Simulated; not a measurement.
# Os3SmB2, PBE: a self-consistent calculation at fixed positions

Program: an electronic-structure code (development build), plane waves with its own PAW datasets. The cell is a known structure type with other elements put in, then strained and with its atoms displaced. It was generated, and needn't be a real material.

## Input

Lengths are in Å, energies in eV and positions fractional. Keys for the starting density, mixing and convergence are left out.

```yaml
crystal:
  lattice:
    - [2.995564, 4.864279, -0.048362]
    - [-2.818616, 4.762118, 0.066778]
    - [-0.063505, 0.005864, 3.208617]
  atoms:
    - { symbol: Os, position: [0.493062, 0.505986, 0.489074] }
    - { symbol: Os, position: [0.485676, 0.016676, 0.501468] }
    - { symbol: Os, position: [0.994289, 0.491056, 0.502437] }
    - { symbol: Sm, position: [0.995422, 0.009958, 0.006292] }
    - { symbol: B, position: [0.325152, 0.336629, 0.000304] }
    - { symbol: B, position: [0.663313, 0.659216, 0.013637] }
kpoints:
  mp_grid: { grid: [4, 4, 6], shift: [0.0, 0.0, 0.0] }
magnetization:
  spin_polarized: false
scf:
  occupations: { method: fermi_dirac }
  lower_state_search: "off"
hamiltonian:
  pseudopotentials: { kind: paw }
  xc: pbe
basis:
  ecutwfc: 420
```

## Result

- Free energy: -42706.6798 eV per cell, -7117.7800 eV per atom (its zero depends on the PAW datasets)
- Energy extrapolated to zero smearing: -42706.3152 eV per cell
- Valence electrons: 70
- k-points at the start of the run: 52
- Spin: not polarised

Electrons near each atom are the smooth valence density's integral over a sphere (radii in Å: Os 1.40, Sm 1.40, B 1.15). The spheres may overlap, only waves up to 11 Å⁻¹ are summed, and the values aren't ionic charges.

| Atom | Electrons |
|---|---|
| Os 1 | 14.95 |
| Os 2 | 14.88 |
| Os 3 | 14.86 |
| Sm 4 | 13.72 |
| B 5 | 3.02 |
| B 6 | 2.95 |

Long-wave Fourier components of the smooth valence density, as its integral over the cell times exp(-iG·r), in electrons:

| h k l | d, Å | Re | Im |
|---|---|---|---|
| 1 0 0 | 5.053 | -2.60 | -0.99 |
| 0 1 0 | 4.895 | -2.87 | -2.39 |
| 1 1 0 | 4.811 | -2.54 | -1.43 |
| 0 0 1 | 3.207 | -16.8 | -0.95 |
| 1 -1 0 | 2.904 | 2.06 | -0.03 |
| 2 1 0 | 2.851 | 1.94 | -0.72 |
| 1 2 0 | 2.766 | 1.72 | 1.89 |
| 1 0 -1 | 2.748 | 14.8 | 0.61 |
| 0 1 1 | 2.728 | 14.8 | 0.78 |
| 1 1 1 | 2.674 | 14.4 | -0.74 |
| 1 0 1 | 2.669 | 14.5 | 1.31 |
| 1 1 -1 | 2.662 | 14.5 | 1.27 |
| 0 1 -1 | 2.639 | 14.1 | 0.23 |
| 2 0 0 | 2.527 | 28.0 | 2.83 |

This state isn't known to be the ground state.
